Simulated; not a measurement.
# PbPd, PBE with spin-orbit coupling: a self-consistent calculation at fixed positions

Program: an electronic-structure code (development build), plane waves with its own PAW datasets. The cell is a known structure type with other elements put in, at an estimated volume. It was generated, and needn't be a real material.

## Input

Lengths are in Å, energies in eV and positions fractional. Keys for the starting density, mixing and convergence are left out.

```yaml
crystal:
  lattice:
    - [0.0, 2.84139606, 2.84139606]
    - [2.84139606, 0.0, 2.84139606]
    - [2.84139606, 2.84139606, 0.0]
  atoms:
    - { symbol: Pb, position: [0.0, 0.0, 0.0] }
    - { symbol: Pd, position: [0.5, 0.5, 0.5], spin: 1, spin_axis: [0.70711, 0.70711, 0.0] }
kpoints:
  mp_grid: { grid: [6, 6, 6], shift: [0.0, 0.0, 0.0] }
magnetization:
  noncollinear: true
  spin_orbit: true
scf:
  occupations: { method: methfessel_paxton, width: 0.199 }
hamiltonian:
  pseudopotentials: { kind: paw_fr }
  xc: pbe
basis:
  ecutwfc: 420
```

## Result

- Free energy: -18920.0881 eV per cell, -9460.0441 eV per atom (its zero depends on the PAW datasets)
- Energy extrapolated to zero smearing: -18920.0894 eV per cell
- Valence electrons: 32
- k-points at the start of the run: 46
- Spin: spinor wavefunctions, with every site's spin moment under 0.01 μB

Electrons near each atom are the smooth valence density's integral over a sphere (radii in Å: Pb 1.40, Pd 1.40). The spheres may overlap, only waves up to 11 Å⁻¹ are summed, and the values aren't ionic charges.

| Atom | Electrons |
|---|---|
| Pb 1 | 12.08 |
| Pd 2 | 17.27 |

Long-wave Fourier components of the smooth valence density, as the integral over the cell of the density times exp(-iG·r), in electrons:

| h k l | d, Å | Re | Im |
|---|---|---|---|
| 0 0 1 | 3.281 | -4.31 | 0.00 |
| 0 1 0 | 3.281 | -4.31 | 0.00 |
| 1 0 0 | 3.281 | -4.31 | 0.00 |
| 1 1 1 | 3.281 | -4.31 | 0.00 |
| 0 1 1 | 2.841 | 18.2 | 0.00 |
| 1 0 1 | 2.841 | 18.2 | 0.00 |
| 1 1 0 | 2.841 | 18.2 | 0.00 |
| 0 1 -1 | 2.009 | 11.8 | 0.00 |
| 1 0 -1 | 2.009 | 11.8 | 0.00 |
| 1 1 2 | 2.009 | 11.8 | 0.00 |
| 1 2 1 | 2.009 | 11.8 | 0.00 |
| 1 -1 0 | 2.009 | 11.8 | 0.00 |
| 2 1 1 | 2.009 | 11.8 | 0.00 |
| 0 1 2 | 1.713 | -2.55 | 0.00 |

This state isn't known to be the ground state.
